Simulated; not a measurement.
# Bi2N2Br2, r2SCAN0: a self-consistent calculation at fixed positions

Program: an electronic-structure code (development build), plane waves with its own PAW datasets. The cell is a known structure type with other elements put in, then strained and with its atoms displaced. It was generated, and needn't be a real material.

## Input

Lengths are in Å, energies in eV and positions fractional. Keys for the starting density, mixing and convergence are left out.

```yaml
crystal:
  lattice:
    - [3.889201, -0.002732, -0.037234]
    - [-0.002732, 3.910286, 0.004996]
    - [-0.076798, 0.010305, 8.146932]
  atoms:
    - { symbol: Bi, position: [0.989983, 0.52152, 0.15094] }
    - { symbol: Bi, position: [0.509921, 0.997228, 0.849001] }
    - { symbol: "N", position: [0.994211, 0.975487, 0.003151] }
    - { symbol: "N", position: [0.508194, 0.511215, 0.01661] }
    - { symbol: Br, position: [0.008327, 0.487282, 0.655665] }
    - { symbol: Br, position: [0.507024, 0.025146, 0.347158] }
kpoints:
  mp_grid: { grid: [3, 3, 2], shift: [0, 0, 0] }
magnetization:
  spin_polarized: false
scf:
  occupations: { method: gaussian, width: 0.1071 }
hamiltonian:
  pseudopotentials: { kind: paw }
  xc: r2scan0
basis:
  ecutwfc: 500
```

## Result

The hybrid ran on the mesh above. Its free energy and density were then corrected to a 5×5×3 mesh, by adding the change that an r2SCAN run showed between the two meshes.

- Free energy: -31167.5093 eV per cell, -5194.5849 eV per atom (its zero depends on the PAW datasets)
- Valence electrons: 54
- k-points at the start of the run: 10
- Spin: not polarised

Electrons near each atom are the smooth valence density's integral over a sphere (radii in Å: Bi 1.40, N 1.02, Br 1.40). The spheres may overlap, only waves up to 11 Å⁻¹ are summed, and the values aren't ionic charges.

| Atom | Electrons |
|---|---|
| Bi 1 | 12.80 |
| Bi 2 | 12.67 |
| N 3 | 4.80 |
| N 4 | 4.78 |
| Br 5 | 6.09 |
| Br 6 | 6.06 |

Long-wave Fourier components of the smooth valence density, as its integral over the cell times exp(-iG·r), in electrons:

| h k l | d, Å | Re | Im |
|---|---|---|---|
| 0 0 1 | 8.146 | 18.0 | -0.52 |
| 0 0 2 | 4.073 | -1.50 | -0.99 |
| 0 1 0 | 3.910 | 0.03 | 1.39 |
| 1 0 0 | 3.889 | 0.00 | 1.52 |
| 1 0 -1 | 3.535 | -0.25 | 9.26 |
| 0 1 1 | 3.529 | 0.66 | 11.1 |
| 0 1 -1 | 3.522 | -0.65 | -6.77 |
| 1 0 1 | 3.484 | 0.39 | -7.21 |
| 1 0 -2 | 2.840 | 0.19 | 18.2 |
| 0 1 2 | 2.824 | 1.15 | 19.6 |
| 0 1 -2 | 2.817 | -0.94 | -18.4 |
| 1 0 2 | 2.786 | -0.18 | -17.7 |
| 1 -1 0 | 2.759 | -12.6 | -1.09 |
| 1 1 0 | 2.755 | -12.7 | 1.46 |

This state isn't known to be the ground state.
